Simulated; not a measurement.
# Ni4As4Se4, PBE: a self-consistent calculation at fixed positions

Program: an electronic-structure code (development build), plane waves with its own PAW datasets. The cell is disordered. It was generated, and needn't be a real material.

## Input

Lengths are in Å, energies in eV and positions fractional. Keys for the starting density, mixing and convergence are left out.

```yaml
crystal:
  lattice:
    - [5.935751, -0.260502, -0.515432]
    - [1.027195, 5.381805, -0.61453]
    - [-0.002896, 0.576662, 6.912304]
  atoms:
    - { symbol: Ni, position: [0.92307, 0.600134, 0.442562] }
    - { symbol: Ni, position: [0.354291, 0.451519, 0.599399] }
    - { symbol: Ni, position: [0.52338, 0.870628, 0.529509] }
    - { symbol: Ni, position: [0.283443, 0.918321, 0.118477] }
    - { symbol: As, position: [0.860965, 0.299477, 0.725664] }
    - { symbol: As, position: [0.57331, 0.593164, 0.93111] }
    - { symbol: As, position: [0.655612, 0.248456, 0.352024] }
    - { symbol: As, position: [0.10192, 0.84699, 0.753536] }
    - { symbol: Se, position: [0.951871, 0.341626, 0.106421] }
    - { symbol: Se, position: [0.838131, 0.883235, 0.126292] }
    - { symbol: Se, position: [0.10238, 0.115743, 0.43901] }
    - { symbol: Se, position: [0.523806, 0.118791, 0.87165] }
kpoints:
  mp_grid: { grid: [3, 4, 3], shift: [0.5, 0.0, 0.0] }
magnetization:
  spin_polarized: false
scf:
  occupations: { method: fermi_dirac }
  lower_state_search: "off"
hamiltonian:
  pseudopotentials: { kind: paw }
  xc: pbe
basis:
  ecutwfc: 420
```

## Result

- Free energy: -64653.4428 eV per cell, -5387.7869 eV per atom (its zero depends on the PAW datasets)
- Energy extrapolated to zero smearing: -64653.2779 eV per cell
- Valence electrons: 196
- k-points at the start of the run: 19
- Spin: not polarised

Electrons near each atom are the smooth valence density's integral over a sphere (radii in Å: Ni 1.38, As 1.40, Se 1.40). The spheres may overlap, only waves up to 11 Å⁻¹ are summed, and the values aren't ionic charges.

| Atom | Electrons |
|---|---|
| Ni 1 | 17.34 |
| Ni 2 | 17.32 |
| Ni 3 | 17.19 |
| Ni 4 | 17.25 |
| As 5 | 13.98 |
| As 6 | 13.94 |
| As 7 | 13.89 |
| As 8 | 13.83 |
| Se 9 | 15.04 |
| Se 10 | 14.98 |
| Se 11 | 15.06 |
| Se 12 | 15.02 |

Long-wave Fourier components of the smooth valence density, as its integral over the cell times exp(-iG·r), in electrons:

| h k l | d, Å | Re | Im |
|---|---|---|---|
| 0 0 1 | 6.907 | -13.0 | 3.11 |
| 1 0 0 | 5.872 | 2.88 | 9.74 |
| 0 1 0 | 5.448 | 12.8 | -3.95 |
| 1 0 -1 | 4.678 | -12.4 | 25.7 |
| 1 1 0 | 4.332 | 4.81 | -19.8 |
| 0 1 -1 | 4.312 | 12.9 | 16.0 |
| 1 0 1 | 4.294 | 5.62 | -12.1 |
| 0 1 1 | 4.244 | 14.2 | -7.33 |
| 1 1 -1 | 3.804 | 22.0 | -21.0 |
| 1 -1 0 | 3.724 | -17.4 | -10.2 |
| 1 1 1 | 3.549 | 1.34 | 2.59 |
| 0 0 2 | 3.454 | 23.3 | -11.2 |
| 1 -1 -1 | 3.340 | 2.78 | -9.32 |
| 1 -1 1 | 3.220 | -7.78 | -5.53 |

This state isn't known to be the ground state.
